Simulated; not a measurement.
# Tl2Cl2, r2SCAN: a self-consistent calculation at fixed positions

Program: an electronic-structure code (development build), plane waves with its own PAW datasets. The cell is strained, with displaced atoms. It was generated, and needn't be a real material.

## Input

Lengths are in Å, energies in eV and positions fractional. Keys for the starting density, mixing and convergence are left out.

```yaml
crystal:
  lattice:
    - [7.484874, 0.015755, 0.011692]
    - [0.007878, 3.702517, 0.030296]
    - [0.005846, 0.030296, 3.720781]
  atoms:
    - { symbol: Tl, position: [0.999604, 0.96823, 0.980959] }
    - { symbol: Tl, position: [0.488662, 0.950889, 0.957532] }
    - { symbol: Cl, position: [0.232133, 0.463999, 0.538034] }
    - { symbol: Cl, position: [0.784297, 0.517559, 0.50368] }
kpoints:
  mp_grid: { grid: [3, 5, 5], shift: [0.0, 0.5, 0.5] }
magnetization:
  spin_polarized: false
scf:
  occupations: { method: fermi_dirac }
  lower_state_search: "off"
hamiltonian:
  pseudopotentials: { kind: paw }
  xc: r2scan
basis:
  ecutwfc: 500
```

## Result

- Free energy: -25088.5658 eV per cell, -6272.1415 eV per atom (its zero depends on the PAW datasets)
- Energy extrapolated to zero smearing: -25088.5658 eV per cell
- Valence electrons: 40
- k-points at the start of the run: 38
- Spin: not polarised

Electrons near each atom are the smooth valence density's integral over a sphere (radii in Å: Tl 1.40, Cl 1.28). The spheres may overlap, only waves up to 11 Å⁻¹ are summed, and the values aren't ionic charges.

| Atom | Electrons |
|---|---|
| Tl 1 | 11.20 |
| Tl 2 | 11.13 |
| Cl 3 | 6.22 |
| Cl 4 | 6.22 |

Long-wave Fourier components of the smooth valence density, as the integral over the cell of the density times exp(-iG·r), in electrons:

| h k l | d, Å | Re | Im |
|---|---|---|---|
| 1 0 0 | 7.485 | 2.14 | -0.88 |
| 2 0 0 | 3.742 | 8.12 | 2.11 |
| 0 0 1 | 3.720 | 7.45 | 4.35 |
| 0 1 0 | 3.702 | 7.23 | 3.66 |
| 1 0 1 | 3.336 | -0.02 | -1.54 |
| 1 0 -1 | 3.327 | -2.04 | 0.41 |
| 1 1 0 | 3.324 | -2.21 | -1.32 |
| 1 -1 0 | 3.313 | 0.16 | 0.28 |
| 0 1 1 | 2.646 | 16.5 | 4.68 |
| 2 0 1 | 2.643 | 16.9 | 1.77 |
| 2 1 0 | 2.638 | 16.3 | 3.56 |
| 2 0 -1 | 2.634 | 17.1 | -1.27 |
| 2 -1 0 | 2.626 | 17.3 | -3.04 |
| 0 1 -1 | 2.603 | 17.0 | 1.74 |

This state isn't known to be the ground state.
